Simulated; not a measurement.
# S4Ga2Ag2, r2SCAN: a self-consistent calculation at fixed positions

Program: an electronic-structure code (development build), plane waves with its own PAW datasets. The cell matches entry 1509349 of the Crystallography Open Database, at 0.995 times its volume per atom.

## Input

Lengths are in Å, energies in eV and positions fractional. Keys for the starting density, mixing and convergence are left out.

```yaml
crystal:
  lattice:
    - [4.009119, 4.000632, 0.0]
    - [4.009119, -4.000632, 0.0]
    - [3.859717, 0.0, -4.866265]
  atoms:
    - { symbol: S, position: [0.998, 0.68, 0.773] }
    - { symbol: S, position: [0.68, 0.998, 0.273] }
    - { symbol: Ga, position: [0.6173, 0.3747, 0.989] }
    - { symbol: Ga, position: [0.3747, 0.6173, 0.489] }
    - { symbol: S, position: [0.511, 0.275, 0.713] }
    - { symbol: S, position: [0.275, 0.511, 0.213] }
    - { symbol: Ag, position: [0.0947, 0.9053, 0.0] }
    - { symbol: Ag, position: [0.9053, 0.0947, 0.5] }
kpoints:
  mp_grid: { grid: [4, 4, 4], shift: [0.5, 0.5, 0.0] }
magnetization:
  spin_polarized: false
scf:
  occupations: { method: cold, width: 0.0592 }
  lower_state_search: "off"
hamiltonian:
  pseudopotentials: { kind: paw }
  xc: r2scan
basis:
  ecutwfc: 500
```

## Result

- Free energy: -26416.2992 eV per cell, -3302.0374 eV per atom (its zero depends on the PAW datasets)
- Energy extrapolated to zero smearing: -26416.2992 eV per cell
- Valence electrons: 88
- k-points at the start of the run: 22
- Spin: not polarised

Electrons near each atom are the smooth valence density's integral over a sphere (radii in Å: S 1.32, Ga 1.40, Ag 1.40). The spheres may overlap, only waves up to 11 Å⁻¹ are summed, and the values aren't ionic charges.

| Atom | Electrons |
|---|---|
| S 1 | 5.58 |
| S 2 | 5.58 |
| Ga 3 | 12.47 |
| Ga 4 | 12.47 |
| S 5 | 5.52 |
| S 6 | 5.52 |
| Ag 7 | 18.18 |
| Ag 8 | 18.18 |

Long-wave Fourier components of the smooth valence density, as the integral over the cell of the density times exp(-iG·r), in electrons:

| h k l | d, Å | Re | Im |
|---|---|---|---|
| 0 1 0 | 4.941 | 8.21 | -0.41 |
| 1 0 0 | 4.941 | 8.21 | -0.41 |
| 0 1 1 | 4.849 | 0.30 | 1.97 |
| 1 0 1 | 4.849 | -0.30 | -1.97 |
| 1 -1 0 | 4.001 | 9.57 | 0.00 |
| 1 1 0 | 3.141 | 43.3 | 11.6 |
| 1 -1 1 | 3.090 | 11.7 | -41.7 |
| 1 -1 -1 | 3.090 | -11.7 | -41.7 |
| 1 1 2 | 3.048 | 45.7 | -7.26 |
| 0 1 -1 | 2.842 | -1.82 | 3.92 |
| 1 0 -1 | 2.842 | 1.82 | -3.92 |
| 0 2 1 | 2.831 | -0.74 | 31.0 |
| 2 0 1 | 2.831 | 0.74 | -31.0 |
| 0 1 2 | 2.789 | 7.12 | -0.61 |

This state isn't known to be the ground state.
